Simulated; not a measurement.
# NiF6Pd, PBE +U: a self-consistent calculation at fixed positions

Program: an electronic-structure code (development build), plane waves with its own PAW datasets. The cell is a crystal's, with a point defect. It was generated, and needn't be a real material.

## Input

Lengths are in Å, energies in eV and positions fractional. Keys for the starting density, mixing and convergence are left out.

```yaml
crystal:
  lattice:
    - [4.911077, 0.275183, -0.089451]
    - [-2.217223, 4.092247, -0.084565]
    - [-2.458838, 1.134268, 4.637222]
  atoms:
    - { symbol: Ni, position: [0.501269, 0.50086, 0.507386] }
    - { symbol: F, position: [0.244676, 0.124569, 0.744432] }
    - { symbol: F, position: [0.890331, 0.368911, 0.771461] }
    - { symbol: F, position: [0.62863, 0.757385, 0.748921] }
    - { symbol: F, position: [0.738182, 0.862754, 0.253321] }
    - { symbol: F, position: [0.124803, 0.635792, 0.249005] }
    - { symbol: F, position: [0.37512, 0.24388, 0.254543] }
    - { symbol: Pd, position: [0.012532, 0.009278, 0.99393] }
kpoints:
  mp_grid: { grid: [4, 5, 4], shift: [0.0, 0.0, 0.0] }
magnetization:
  spin_polarized: true
scf:
  occupations: { method: cold, width: 0.015 }
hamiltonian:
  pseudopotentials: { kind: paw }
  xc: pbe
  hubbard:
    projectors: all-electron-ortho-atomic
    sites: [{ species: Ni, l: d, u_eff: 3.72 }]
total_charge: 1
basis:
  ecutwfc: 420
```

## Result

- Free energy: -17660.1827 eV per cell, -2207.5228 eV per atom (its zero depends on the PAW datasets)
- Energy extrapolated to zero smearing: -17660.1827 eV per cell
- Valence electrons: 77
- k-points at the start of the run: 42
- Spin: collinear
- Total spin moment of the cell: about 1.0 μB

Electrons near each atom are the smooth valence density's integral over a sphere (radii in Å: Ni 1.38, F 0.96, Pd 1.40). The spheres may overlap, only waves up to 11 Å⁻¹ are summed, and the values aren't ionic charges. The spin moments are the program's own, from other spheres that don't overlap.

| Atom | Electrons | Spin moment, μB |
|---|---|---|
| Ni 1 | 17.92 | 1.40 |
| F 2 | 6.62 | -0.02 |
| F 3 | 6.72 | -0.06 |
| F 4 | 6.68 | -0.04 |
| F 5 | 6.58 | -0.03 |
| F 6 | 6.68 | -0.07 |
| F 7 | 6.68 | -0.06 |
| Pd 8 | 18.03 | -0.17 |

Eigenvalues of the Hubbard occupation matrices (spin up; spin down):

- Ni 1 3d: 0.81 0.97 0.99 1.00 1.00; 0.14 0.18 0.98 0.99 1.00

Long-wave Fourier components of the smooth valence density, as its integral over the cell times exp(-iG·r), in electrons:

| h k l | d, Å | Re | Im |
|---|---|---|---|
| 0 0 1 | 4.628 | -0.80 | 1.15 |
| 1 0 0 | 4.162 | -1.12 | -1.27 |
| 0 1 0 | 4.090 | -0.69 | -0.22 |
| 1 -1 -1 | 3.873 | -1.11 | -1.43 |
| 1 0 -1 | 3.846 | 32.8 | -1.39 |
| 0 1 1 | 3.508 | 31.2 | -1.07 |
| 1 -1 0 | 3.492 | 31.2 | 0.16 |
| 0 1 -1 | 2.755 | 17.6 | -1.09 |
| 1 0 1 | 2.661 | 19.5 | 0.37 |
| 1 -1 -2 | 2.629 | 18.4 | 1.00 |
| 1 1 0 | 2.556 | 7.57 | -2.10 |
| 2 -1 -1 | 2.443 | 8.68 | -1.16 |
| 1 0 -2 | 2.419 | -1.61 | -2.85 |
| 1 -2 -1 | 2.323 | 7.76 | 0.18 |

This state isn't known to be the ground state.
